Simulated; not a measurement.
# La2Sb2O6, PBE: a self-consistent calculation at fixed positions

Program: an electronic-structure code (development build), plane waves with its own PAW datasets. The cell is a known structure type with other elements put in, then strained and with its atoms displaced. It was generated, and needn't be a real material.

## Input

Lengths are in Å, energies in eV and positions fractional. Keys for the starting density, mixing and convergence are left out.

```yaml
crystal:
  lattice:
    - [3.670129, 0.001442, 0.003398]
    - [0.001446, 3.690784, 0.001344]
    - [0.010598, 0.00418, 11.479768]
  atoms:
    - { symbol: La, position: [0.241156, 0.258802, 0.098885] }
    - { symbol: La, position: [0.743218, 0.7576, 0.901606] }
    - { symbol: Sb, position: [0.247444, 0.243721, 0.604997] }
    - { symbol: Sb, position: [0.742359, 0.744274, 0.391158] }
    - { symbol: O, position: [0.242639, 0.244904, 0.411467] }
    - { symbol: O, position: [0.751572, 0.744979, 0.589759] }
    - { symbol: O, position: [0.250828, 0.255273, 0.792438] }
    - { symbol: O, position: [0.746831, 0.749222, 0.207022] }
    - { symbol: O, position: [0.743896, 0.257448, 0.00589] }
    - { symbol: O, position: [0.247987, 0.745759, 0.997826] }
kpoints:
  mp_grid: { grid: [5, 5, 2], shift: [0.5, 0.5, 0.5] }
magnetization:
  spin_polarized: false
scf:
  occupations: { method: fermi_dirac }
  lower_state_search: "off"
hamiltonian:
  pseudopotentials: { kind: paw }
  xc: pbe
basis:
  ecutwfc: 420
```

## Result

- Free energy: -28877.0394 eV per cell, -2887.7039 eV per atom (its zero depends on the PAW datasets)
- Energy extrapolated to zero smearing: -28877.0168 eV per cell
- Valence electrons: 88
- k-points at the start of the run: 25
- Spin: not polarised

Electrons near each atom are the smooth valence density's integral over a sphere (radii in Å: La 1.40, Sb 1.40, O 0.95). The spheres may overlap, only waves up to 11 Å⁻¹ are summed, and the values aren't ionic charges.

| Atom | Electrons |
|---|---|
| La 1 | 8.73 |
| La 2 | 8.66 |
| Sb 3 | 12.83 |
| Sb 4 | 12.85 |
| O 5 | 5.53 |
| O 6 | 5.51 |
| O 7 | 5.55 |
| O 8 | 5.56 |
| O 9 | 5.95 |
| O 10 | 5.95 |

Long-wave Fourier components of the smooth valence density, as its integral over the cell times exp(-iG·r), in electrons:

| h k l | d, Å | Re | Im |
|---|---|---|---|
| 0 0 1 | 11.480 | -0.82 | -0.39 |
| 0 0 2 | 5.740 | 17.2 | -0.23 |
| 0 0 3 | 3.827 | 9.52 | -0.09 |
| 0 1 0 | 3.691 | -0.57 | 0.01 |
| 1 0 0 | 3.670 | -0.23 | -0.01 |
| 0 1 1 | 3.514 | 9.81 | 0.66 |
| 0 1 -1 | 3.513 | -10.8 | -0.29 |
| 1 0 1 | 3.498 | 10.7 | 0.26 |
| 1 0 -1 | 3.494 | -10.9 | 0.09 |
| 0 1 2 | 3.105 | -13.5 | -0.46 |
| 0 1 -2 | 3.103 | 13.1 | -0.40 |
| 1 0 2 | 3.095 | -12.2 | -1.22 |
| 1 0 -2 | 3.090 | 12.3 | 0.31 |
| 0 0 4 | 2.870 | -13.5 | -0.98 |

This state isn't known to be the ground state.
